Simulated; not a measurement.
# Si4Sr2Pd4, r2SCAN: a self-consistent calculation at fixed positions

Program: an electronic-structure code (development build), plane waves with its own PAW datasets. The cell is strained, with displaced atoms. It was generated, and needn't be a real material.

## Input

Lengths are in Å, energies in eV and positions fractional. Keys for the starting density, mixing and convergence are left out.

```yaml
crystal:
  lattice:
    - [-2.227732, 6.319237, 4.93705]
    - [4.2709, -0.018749, -0.056]
    - [2.190235, 2.118777, -4.969603]
  atoms:
    - { symbol: Si, position: [0.172144, 0.370142, 0.416731] }
    - { symbol: Si, position: [0.69676, 0.417864, 0.901659] }
    - { symbol: Si, position: [0.310739, 0.571206, 0.068047] }
    - { symbol: Si, position: [0.824133, 0.71487, 0.522661] }
    - { symbol: Sr, position: [0.988886, 0.027414, 0.046104] }
    - { symbol: Sr, position: [0.546175, 0.005617, 0.538902] }
    - { symbol: Pd, position: [0.374688, 0.273368, 0.869233] }
    - { symbol: Pd, position: [0.878156, 0.271212, 0.396579] }
    - { symbol: Pd, position: [0.156219, 0.788859, 0.65038] }
    - { symbol: Pd, position: [0.605797, 0.818703, 0.13443] }
kpoints:
  mp_grid: { grid: [3, 5, 4], shift: [0.0, 0.0, 0.5] }
magnetization:
  spin_polarized: false
scf:
  occupations: { method: gaussian, width: 0.0108 }
  lower_state_search: "off"
hamiltonian:
  pseudopotentials: { kind: paw }
  xc: r2scan
basis:
  ecutwfc: 500
```

## Result

- Free energy: -37614.5880 eV per cell, -3761.4588 eV per atom (its zero depends on the PAW datasets)
- Energy extrapolated to zero smearing: -37614.5877 eV per cell
- Valence electrons: 108
- k-points at the start of the run: 30
- Spin: not polarised

Electrons near each atom are the smooth valence density's integral over a sphere (radii in Å: Si 1.40, Sr 1.40, Pd 1.40). The spheres may overlap, only waves up to 11 Å⁻¹ are summed, and the values aren't ionic charges.

| Atom | Electrons |
|---|---|
| Si 1 | 3.68 |
| Si 2 | 3.47 |
| Si 3 | 3.83 |
| Si 4 | 3.93 |
| Sr 5 | 8.18 |
| Sr 6 | 8.20 |
| Pd 7 | 17.53 |
| Pd 8 | 17.74 |
| Pd 9 | 17.59 |
| Pd 10 | 17.60 |

Long-wave Fourier components of the smooth valence density, as its integral over the cell times exp(-iG·r), in electrons:

| h k l | d, Å | Re | Im |
|---|---|---|---|
| 1 0 0 | 7.736 | -2.57 | -0.68 |
| 0 0 1 | 5.207 | -0.99 | 2.11 |
| 1 0 -1 | 4.932 | -46.4 | -1.18 |
| 1 -1 -1 | 3.956 | 0.12 | 0.81 |
| 1 0 1 | 3.890 | 7.85 | -5.89 |
| 0 1 0 | 3.881 | 12.2 | -2.30 |
| 2 0 0 | 3.868 | 4.51 | -0.99 |
| 0 1 1 | 3.746 | 0.40 | -1.22 |
| 1 -1 0 | 3.740 | -4.09 | 7.01 |
| 2 0 -1 | 3.563 | 5.21 | 8.11 |
| 2 -1 -1 | 3.334 | 8.46 | 1.34 |
| 1 1 0 | 3.250 | 0.21 | 0.24 |
| 2 -1 0 | 3.014 | -31.5 | -8.94 |
| 1 1 1 | 2.988 | -31.0 | 11.3 |

This state isn't known to be the ground state.
